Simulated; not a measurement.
# H2EuCo2, r2SCAN: a self-consistent calculation at fixed positions

Program: an electronic-structure code (development build), plane waves with its own PAW datasets. The cell is a known structure type with other elements put in, at an estimated volume. It was generated, and needn't be a real material.

## Input

Lengths are in Å, energies in eV and positions fractional. Keys for the starting density, mixing and convergence are left out.

```yaml
crystal:
  lattice:
    - [2.07506033, 3.59410677, 0.0]
    - [-2.07506033, 3.59410677, 0.0]
    - [0.0, 0.0, 4.4896556]
  atoms:
    - { symbol: H, position: [0.3333, 0.3334, 0.1232] }
    - { symbol: H, position: [0.6667, 0.6666, 0.8768] }
    - { symbol: Eu, position: [0.0, 0.0, 0.0] }
    - { symbol: Co, position: [0.3333, 0.3334, 0.468] }
    - { symbol: Co, position: [0.6667, 0.6666, 0.532] }
kpoints:
  mp_grid: { grid: [5, 5, 4], shift: [0.0, 0.0, 0.5] }
magnetization:
  spin_polarized: true
scf:
  occupations: { method: fermi_dirac }
hamiltonian:
  pseudopotentials: { kind: paw }
  xc: r2scan
basis:
  ecutwfc: 500
```

## Result

- Free energy: -19075.1296 eV per cell, -3815.0259 eV per atom (its zero depends on the PAW datasets)
- Energy extrapolated to zero smearing: -19075.0607 eV per cell
- Valence electrons: 53
- k-points at the start of the run: 30
- Spin: collinear
- Total spin moment of the cell: about -3.4 μB

Electrons near each atom are the smooth valence density's integral over a sphere (radii in Å: H 0.66, Eu 1.40, Co 1.39). The spheres may overlap, only waves up to 11 Å⁻¹ are summed, and the values aren't ionic charges. The spin moments are the program's own, from other spheres that don't overlap.

| Atom | Electrons | Spin moment, μB |
|---|---|---|
| H 1 | 0.71 | 0.01 |
| H 2 | 0.71 | 0.01 |
| Eu 3 | 14.78 | -6.51 |
| Co 4 | 16.66 | 1.62 |
| Co 5 | 16.66 | 1.62 |

Long-wave Fourier components of the smooth valence density, as its integral over the cell times exp(-iG·r), in electrons:

| h k l | d, Å | Re | Im |
|---|---|---|---|
| 0 0 1 | 4.490 | -14.8 | 0.00 |
| 0 1 0 | 3.594 | -3.25 | 0.00 |
| 1 0 0 | 3.594 | -3.24 | 0.00 |
| 1 1 0 | 3.594 | -3.24 | 0.00 |
| 0 1 1 | 2.806 | 15.4 | 0.00 |
| 0 1 -1 | 2.806 | 25.5 | 0.00 |
| 1 0 1 | 2.806 | 15.4 | 0.00 |
| 1 0 -1 | 2.806 | 25.5 | 0.00 |
| 1 1 1 | 2.806 | 25.5 | 0.00 |
| 1 1 -1 | 2.806 | 15.4 | 0.00 |
| 0 0 2 | 2.245 | 26.4 | 0.00 |
| 1 2 0 | 2.075 | 26.9 | 0.00 |
| 1 -1 0 | 2.075 | 26.9 | 0.00 |
| 2 1 0 | 2.075 | 26.9 | 0.00 |

This state isn't known to be the ground state.
